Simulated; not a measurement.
# WSr2O6Co, r2SCAN: a self-consistent calculation at fixed positions

Program: an electronic-structure code (development build), plane waves with its own PAW datasets. The cell is a slab in vacuum. It was generated, and needn't be a real material.

## Input

Lengths are in Å, energies in eV and positions fractional. Keys for the starting density, mixing and convergence are left out.

```yaml
crystal:
  lattice:
    - [9.676241, 0.0, 0.0]
    - [-1.674769, -5.377173, 0.0]
    - [0.0, 0.0, 19.03010972]
  atoms:
    - { symbol: W, position: [0.171649, 0.898751, 0.4768441] }
    - { symbol: Sr, position: [0.544902, 0.086153, 0.50746778] }
    - { symbol: Sr, position: [0.808532, 0.700043, 0.45298899] }
    - { symbol: O, position: [0.811534, 0.22841, 0.44666059] }
    - { symbol: O, position: [0.306891, 0.211376, 0.45437528] }
    - { symbol: O, position: [0.563996, 0.595349, 0.52743616] }
    - { symbol: O, position: [0.028628, 0.577595, 0.52274768] }
    - { symbol: O, position: [0.312218, 0.701013, 0.46166195] }
    - { symbol: O, position: [0.020522, 0.061234, 0.52177088] }
    - { symbol: Co, position: [0.910788, 0.247825, 0.55333941] }
kpoints:
  mp_grid: { grid: [2, 4, 1], shift: [0.5, 0.0, 0.0] }
magnetization:
  spin_polarized: false
scf:
  occupations: { method: fermi_dirac, width: 0.0441 }
  lower_state_search: "off"
hamiltonian:
  pseudopotentials: { kind: paw }
  xc: r2scan
efield:
  axis: 3
  dipole_correction: true
basis:
  ecutwfc: 500
```

## Result

- Free energy: -26043.0561 eV per cell, -2604.3056 eV per atom (its zero depends on the PAW datasets)
- Energy extrapolated to zero smearing: -26043.0156 eV per cell
- Valence electrons: 87
- k-points at the start of the run: 4
- Spin: not polarised

Electrons near each atom are the smooth valence density's integral over a sphere (radii in Å: W 1.40, Sr 1.40, O 0.95, Co 1.39). The spheres may overlap, only waves up to 11 Å⁻¹ are summed, and the values aren't ionic charges.

| Atom | Electrons |
|---|---|
| W 1 | 12.33 |
| Sr 2 | 7.92 |
| Sr 3 | 7.95 |
| O 4 | 5.45 |
| O 5 | 5.55 |
| O 6 | 5.40 |
| O 7 | 5.56 |
| O 8 | 5.48 |
| O 9 | 5.62 |
| Co 10 | 16.51 |

Long-wave Fourier components of the smooth valence density, as its integral over the cell times exp(-iG·r), in electrons:

| h k l | d, Å | Re | Im |
|---|---|---|---|
| 0 0 1 | 19.030 | -83.5 | -1.23 |
| 0 0 2 | 9.515 | 73.4 | 2.10 |
| 1 0 0 | 9.239 | 18.5 | 2.79 |
| 1 0 1 | 8.311 | -20.9 | 1.19 |
| 1 0 -1 | 8.311 | -14.0 | -5.54 |
| 1 0 2 | 6.628 | 21.0 | -5.85 |
| 1 0 -2 | 6.628 | 7.75 | 6.79 |
| 0 0 3 | 6.343 | -58.7 | -2.39 |
| 1 -1 0 | 5.397 | -9.55 | -0.05 |
| 0 1 0 | 5.377 | 8.60 | -7.35 |
| 1 0 3 | 5.229 | -19.1 | 10.4 |
| 1 0 -3 | 5.229 | -0.78 | -6.58 |
| 1 -1 1 | 5.192 | 3.03 | -1.35 |
| 1 -1 -1 | 5.192 | 15.2 | 2.25 |

This state isn't known to be the ground state.
